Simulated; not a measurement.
# HgYb, a composed functional: a self-consistent calculation at fixed positions

Program: an electronic-structure code (development build), plane waves with its own PAW datasets. The cell matches entry 1523868 of the Crystallography Open Database, at 0.991 times its volume per atom.

## Input

Lengths are in Å, energies in eV and positions fractional. Keys for the starting density, mixing and convergence are left out.

```yaml
crystal:
  lattice:
    - [3.719579, 0.0, 0.0]
    - [0.0, 3.719579, 0.0]
    - [0.0, 0.0, 3.719579]
  atoms:
    - { symbol: Hg, position: [0.0, 0.0, 0.0] }
    - { symbol: Yb, position: [0.5, 0.5, 0.5] }
kpoints:
  mp_grid: { grid: [3, 3, 3], shift: [0, 0, 0] }
magnetization:
  spin_polarized: false
scf:
  occupations: { method: gaussian, width: 0.1512 }
hamiltonian:
  pseudopotentials: { kind: paw }
  xc:
    exchange: pbe
    correlation: pbe
    exx: { coeff: 0.172, omega: 0.24 }
basis:
  ecutwfc: 420
```

## Result

The hybrid ran on the mesh above. Its free energy and density were then corrected to a 5×5×5 mesh, by adding the change that a PBE run showed between the two meshes.

- Free energy: -27610.8342 eV per cell, -13805.4171 eV per atom (its zero depends on the PAW datasets)
- Valence electrons: 44
- k-points at the start of the run: 4
- Spin: not polarised

Electrons near each atom are the smooth valence density's integral over a sphere (radii in Å: Hg 1.40, Yb 1.40). The spheres may overlap, only waves up to 11 Å⁻¹ are summed, and the values aren't ionic charges.

| Atom | Electrons |
|---|---|
| Hg 1 | 18.66 |
| Yb 2 | 22.08 |

Long-wave Fourier components of the smooth valence density, as its integral over the cell times exp(-iG·r), in electrons:

| h k l | d, Å | Re | Im |
|---|---|---|---|
| 0 0 1 | 3.720 | -3.81 | 0.00 |
| 0 1 0 | 3.720 | -3.81 | 0.00 |
| 1 0 0 | 3.720 | -3.81 | 0.00 |
| 0 1 1 | 2.630 | 26.2 | 0.00 |
| 0 1 -1 | 2.630 | 26.2 | 0.00 |
| 1 0 1 | 2.630 | 26.2 | 0.00 |
| 1 0 -1 | 2.630 | 26.2 | 0.00 |
| 1 1 0 | 2.630 | 26.2 | 0.00 |
| 1 -1 0 | 2.630 | 26.2 | 0.00 |
| 1 1 1 | 2.147 | -4.41 | 0.00 |
| 1 1 -1 | 2.147 | -4.41 | 0.00 |
| 1 -1 1 | 2.147 | -4.41 | 0.00 |
| 1 -1 -1 | 2.147 | -4.41 | 0.00 |
| 0 0 2 | 1.860 | 17.9 | 0.00 |

This state isn't known to be the ground state.
